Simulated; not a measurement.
# CeScNi2, PBE: a self-consistent calculation at fixed positions

Program: an electronic-structure code (development build), plane waves with its own PAW datasets. The cell is a known structure type with other elements put in, then strained and with its atoms displaced. It was generated, and needn't be a real material.

## Input

Lengths are in Å, energies in eV and positions fractional. Keys for the starting density, mixing and convergence are left out.

```yaml
crystal:
  lattice:
    - [-0.004888, 3.477139, 3.30208]
    - [3.510733, -0.112721, 3.409913]
    - [3.471281, 3.545519, -0.073268]
  atoms:
    - { symbol: Ce, position: [0.456003, 0.447556, 0.524141] }
    - { symbol: Sc, position: [0.063692, 0.967915, 0.997192] }
    - { symbol: Ni, position: [0.244555, 0.195738, 0.285272] }
    - { symbol: Ni, position: [0.724485, 0.737318, 0.798996] }
kpoints:
  mp_grid: { grid: [5, 5, 5], shift: [0.5, 0.0, 0.0] }
magnetization:
  spin_polarized: false
scf:
  occupations: { method: fermi_dirac }
  lower_state_search: "off"
hamiltonian:
  pseudopotentials: { kind: paw }
  xc: pbe
basis:
  ecutwfc: 420
```

## Result

- Free energy: -20391.3776 eV per cell, -5097.8444 eV per atom (its zero depends on the PAW datasets)
- Energy extrapolated to zero smearing: -20391.2466 eV per cell
- Valence electrons: 59
- k-points at the start of the run: 63
- Spin: not polarised

Electrons near each atom are the smooth valence density's integral over a sphere (radii in Å: Ce 1.40, Sc 1.40, Ni 1.38). The spheres may overlap, only waves up to 11 Å⁻¹ are summed, and the values aren't ionic charges.

| Atom | Electrons |
|---|---|
| Ce 1 | 9.38 |
| Sc 2 | 9.49 |
| Ni 3 | 17.39 |
| Ni 4 | 17.40 |

Long-wave Fourier components of the smooth valence density, as its integral over the cell times exp(-iG·r), in electrons:

| h k l | d, Å | Re | Im |
|---|---|---|---|
| 0 1 0 | 4.121 | 5.06 | 0.15 |
| 0 0 1 | 4.059 | 2.30 | 0.84 |
| 1 0 0 | 3.953 | -1.28 | -5.00 |
| 1 1 1 | 3.947 | -1.79 | -4.44 |
| 1 0 1 | 3.564 | -16.5 | 2.94 |
| 0 1 1 | 3.493 | -16.1 | 4.16 |
| 1 1 0 | 3.389 | -16.1 | -6.98 |
| 0 1 -1 | 2.522 | 29.9 | 13.7 |
| 1 -1 0 | 2.510 | 31.5 | -5.88 |
| 1 1 2 | 2.480 | 31.6 | -5.25 |
| 1 2 1 | 2.444 | 30.0 | 8.09 |
| 1 0 -1 | 2.421 | 29.7 | 7.63 |
| 2 1 1 | 2.395 | 29.9 | 2.48 |
| 1 -1 1 | 2.176 | -1.39 | -0.87 |

This state isn't known to be the ground state.
